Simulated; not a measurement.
# O9BaTa2Bi, r2SCAN: a self-consistent calculation at fixed positions

Program: an electronic-structure code (development build), plane waves with its own PAW datasets. The cell is a crystal's, with a point defect. It was generated, and needn't be a real material.

## Input

Lengths are in Å, energies in eV and positions fractional. Keys for the starting density, mixing and convergence are left out.

```yaml
crystal:
  lattice:
    - [-0.002963, 4.022288, -0.060133]
    - [3.977041, -0.002963, 0.024618]
    - [1.90683, 2.205586, -12.740862]
  atoms:
    - { symbol: O, position: [0.312512, 0.314956, 0.325557] }
    - { symbol: O, position: [0.669631, 0.64346, 0.680049] }
    - { symbol: Ba, position: [0.99838, 0.005831, 0.000692] }
    - { symbol: Ta, position: [0.432584, 0.417631, 0.174422] }
    - { symbol: Ta, position: [0.594954, 0.563413, 0.830176] }
    - { symbol: O, position: [0.506819, 0.49536, 0.008122] }
    - { symbol: O, position: [0.75725, 0.263312, 0.500375] }
    - { symbol: O, position: [0.261715, 0.766214, 0.504183] }
    - { symbol: O, position: [0.921724, 0.42524, 0.148827] }
    - { symbol: O, position: [0.473693, 0.909212, 0.153975] }
    - { symbol: O, position: [0.092194, 0.577464, 0.842328] }
    - { symbol: O, position: [0.597141, 0.092418, 0.830415] }
    - { symbol: Bi, position: [0.786607, 0.824996, 0.406245] }
kpoints:
  mp_grid: { grid: [5, 5, 2], shift: [0.5, 0.0, 0.5] }
magnetization:
  spin_polarized: false
scf:
  occupations: { method: cold, width: 0.1175 }
  lower_state_search: "off"
hamiltonian:
  pseudopotentials: { kind: paw }
  xc: r2scan
basis:
  ecutwfc: 500
```

## Result

- Free energy: -43383.1643 eV per cell, -3337.1665 eV per atom (its zero depends on the PAW datasets)
- Energy extrapolated to zero smearing: -43383.1598 eV per cell
- Valence electrons: 105
- k-points at the start of the run: 25
- Spin: not polarised

Electrons near each atom are the smooth valence density's integral over a sphere (radii in Å: O 0.95, Ba 1.40, Ta 1.40, Bi 1.40). The spheres may overlap, only waves up to 11 Å⁻¹ are summed, and the values aren't ionic charges.

| Atom | Electrons |
|---|---|
| O 1 | 5.62 |
| O 2 | 5.45 |
| Ba 3 | 7.44 |
| Ta 4 | 11.71 |
| Ta 5 | 11.76 |
| O 6 | 5.73 |
| O 7 | 5.35 |
| O 8 | 5.33 |
| O 9 | 5.80 |
| O 10 | 5.81 |
| O 11 | 5.76 |
| O 12 | 5.78 |
| Bi 13 | 12.48 |

Long-wave Fourier components of the smooth valence density, as its integral over the cell times exp(-iG·r), in electrons:

| h k l | d, Å | Re | Im |
|---|---|---|---|
| 0 0 1 | 12.718 | 10.8 | -7.62 |
| 0 0 2 | 6.359 | 1.47 | 10.2 |
| 0 0 3 | 4.239 | -24.8 | -12.6 |
| 1 0 1 | 3.990 | -15.2 | -6.10 |
| 1 0 0 | 3.953 | -17.1 | 12.4 |
| 0 1 0 | 3.937 | -15.9 | 6.67 |
| 0 1 1 | 3.922 | -17.7 | -10.6 |
| 1 0 2 | 3.676 | 5.33 | 6.21 |
| 0 1 -1 | 3.618 | -0.71 | -3.52 |
| 1 0 -1 | 3.591 | 2.07 | -5.07 |
| 0 1 2 | 3.583 | 5.58 | 8.04 |
| 1 0 3 | 3.202 | 19.9 | -2.05 |
| 0 0 4 | 3.179 | -8.59 | 2.75 |
| 0 1 -2 | 3.152 | 14.3 | -0.41 |

This state isn't known to be the ground state.
